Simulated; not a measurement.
# C2Sn2Ba3, PBE: a self-consistent calculation at fixed positions

Program: an electronic-structure code (development build), plane waves with its own PAW datasets. The cell is a known structure type with other elements put in, then strained and with its atoms displaced. It was generated, and needn't be a real material.

## Input

Lengths are in Å, energies in eV and positions fractional. Keys for the starting density, mixing and convergence are left out.

```yaml
crystal:
  lattice:
    - [0.069003, 0.084391, 5.036831]
    - [4.469987, 0.028946, 0.060612]
    - [2.265497, 9.908801, -2.321635]
  atoms:
    - { symbol: C, position: [0.430344, 0.068679, 0.885255] }
    - { symbol: C, position: [0.555838, 0.938659, 0.146376] }
    - { symbol: Sn, position: [0.340823, 0.62622, 0.719373] }
    - { symbol: Sn, position: [0.64592, 0.366278, 0.260203] }
    - { symbol: Ba, position: [0.044794, 0.518131, 0.959515] }
    - { symbol: Ba, position: [0.169395, 0.806848, 0.319539] }
    - { symbol: Ba, position: [0.918571, 0.219195, 0.639135] }
kpoints:
  mp_grid: { grid: [4, 4, 2], shift: [0.5, 0.0, 0.0] }
magnetization:
  spin_polarized: false
scf:
  occupations: { method: gaussian, width: 0.2625 }
  lower_state_search: "off"
hamiltonian:
  pseudopotentials: { kind: paw }
  xc: pbe
basis:
  ecutwfc: 420
```

## Result

- Free energy: -30393.7085 eV per cell, -4341.9584 eV per atom (its zero depends on the PAW datasets)
- Energy extrapolated to zero smearing: -30393.6144 eV per cell
- Valence electrons: 66
- k-points at the start of the run: 16
- Spin: not polarised

Electrons near each atom are the smooth valence density's integral over a sphere (radii in Å: C 1.06, Sn 1.40, Ba 1.40). The spheres may overlap, only waves up to 11 Å⁻¹ are summed, and the values aren't ionic charges.

| Atom | Electrons |
|---|---|
| C 1 | 3.13 |
| C 2 | 3.21 |
| Sn 3 | 12.30 |
| Sn 4 | 12.24 |
| Ba 5 | 7.37 |
| Ba 6 | 7.41 |
| Ba 7 | 7.44 |

Long-wave Fourier components of the smooth valence density, as its integral over the cell times exp(-iG·r), in electrons:

| h k l | d, Å | Re | Im |
|---|---|---|---|
| 0 0 1 | 9.932 | 1.03 | 0.28 |
| 0 0 2 | 4.966 | -21.8 | -0.96 |
| 1 0 0 | 4.918 | -4.30 | -5.05 |
| 1 0 -1 | 4.841 | -14.5 | -4.79 |
| 0 1 1 | 4.371 | -5.67 | -2.36 |
| 0 1 0 | 4.348 | -11.2 | -0.04 |
| 1 0 1 | 4.073 | 10.8 | 3.37 |
| 1 0 -2 | 3.944 | 8.54 | -0.41 |
| 0 1 2 | 3.725 | 4.51 | -1.46 |
| 0 1 -1 | 3.683 | 4.39 | 3.10 |
| 1 1 0 | 3.387 | 15.5 | 0.13 |
| 0 0 3 | 3.311 | 13.3 | 8.34 |
| 1 -1 -1 | 3.298 | 16.4 | -2.52 |
| 1 1 1 | 3.237 | -12.6 | 0.30 |

This state isn't known to be the ground state.
